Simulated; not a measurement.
# Ho4Ir4Ga4, a composed functional +U: a self-consistent calculation at fixed positions

Program: an electronic-structure code (development build), plane waves with its own PAW datasets. The cell is a known structure type with other elements put in, then strained and with its atoms displaced. It was generated, and needn't be a real material.

## Input

Lengths are in Å, energies in eV and positions fractional. Keys for the starting density, mixing and convergence are left out.

```yaml
crystal:
  lattice:
    - [7.101042, 0.049236, 0.065908]
    - [0.030903, 4.423661, -0.064954]
    - [0.070814, -0.111189, 7.500589]
  atoms:
    - { symbol: Ho, position: [0.027322, 0.291954, 0.189785] }
    - { symbol: Ho, position: [0.458267, 0.747692, 0.691821] }
    - { symbol: Ho, position: [0.511458, 0.22074, 0.312193] }
    - { symbol: Ho, position: [0.982168, 0.7307, 0.80285] }
    - { symbol: Ir, position: [0.805525, 0.279082, 0.59053] }
    - { symbol: Ir, position: [0.686198, 0.78772, 0.113695] }
    - { symbol: Ir, position: [0.283999, 0.262852, 0.903655] }
    - { symbol: Ir, position: [0.202458, 0.7758, 0.416153] }
    - { symbol: Ga, position: [0.187296, 0.286515, 0.576842] }
    - { symbol: Ga, position: [0.327094, 0.741085, 0.084028] }
    - { symbol: Ga, position: [0.682977, 0.254803, 0.921249] }
    - { symbol: Ga, position: [0.80379, 0.685764, 0.433664] }
kpoints:
  mp_grid: { grid: [3, 4, 3], shift: [0.0, 0.0, 0.0] }
magnetization:
  spin_polarized: false
scf:
  occupations: { method: fermi_dirac }
hamiltonian:
  pseudopotentials: { kind: paw }
  xc: { exchange: { rpw86: 0.63, pbe: 0.37 }, correlation: lda }
  hubbard:
    projectors: all-electron-ortho-atomic
    sites: [{ species: Ho, l: f, u_eff: 5.49 }]
basis:
  ecutwfc: 420
```

## Result

- Free energy: -109386.5511 eV per cell, -9115.5459 eV per atom (its zero depends on the PAW datasets)
- Energy extrapolated to zero smearing: -109386.2625 eV per cell
- Valence electrons: 204
- k-points at the start of the run: 19
- Spin: not polarised

Electrons near each atom are the smooth valence density's integral over a sphere (radii in Å: Ho 1.40, Ir 1.40, Ga 1.40). The spheres may overlap, only waves up to 11 Å⁻¹ are summed, and the values aren't ionic charges.

| Atom | Electrons |
|---|---|
| Ho 1 | 19.00 |
| Ho 2 | 19.03 |
| Ho 3 | 19.05 |
| Ho 4 | 18.98 |
| Ir 5 | 16.20 |
| Ir 6 | 16.12 |
| Ir 7 | 16.12 |
| Ir 8 | 16.13 |
| Ga 9 | 12.44 |
| Ga 10 | 12.35 |
| Ga 11 | 12.20 |
| Ga 12 | 12.61 |

Eigenvalues of the Hubbard occupation matrices (for one spin):

- Ho 1 4f: 0.01 0.23 1.00 1.00 1.00 1.00 1.00
- Ho 2 4f: 0.01 0.23 1.00 1.00 1.00 1.00 1.00
- Ho 3 4f: 0.01 0.21 1.00 1.00 1.00 1.00 1.00
- Ho 4 4f: 0.01 0.23 1.00 1.00 1.00 1.00 1.00

Long-wave Fourier components of the smooth valence density, as its integral over the cell times exp(-iG·r), in electrons:

| h k l | d, Å | Re | Im |
|---|---|---|---|
| 0 0 1 | 7.497 | -3.53 | 0.07 |
| 1 0 0 | 7.100 | -1.11 | -5.27 |
| 1 0 1 | 5.205 | -2.84 | 3.77 |
| 1 0 -1 | 5.107 | -7.75 | -4.60 |
| 0 1 0 | 4.422 | -9.46 | -0.15 |
| 0 1 -1 | 3.859 | 15.2 | 3.34 |
| 1 1 0 | 3.778 | -10.2 | -4.17 |
| 0 1 1 | 3.760 | -8.28 | -6.37 |
| 0 0 2 | 3.749 | -5.83 | -2.82 |
| 1 -1 0 | 3.729 | -12.4 | 2.07 |
| 2 0 0 | 3.550 | -7.67 | 0.98 |
| 1 1 -1 | 3.394 | -4.54 | -2.03 |
| 1 -1 1 | 3.387 | 9.72 | 10.7 |
| 1 1 1 | 3.353 | -7.78 | 13.6 |

This state isn't known to be the ground state.
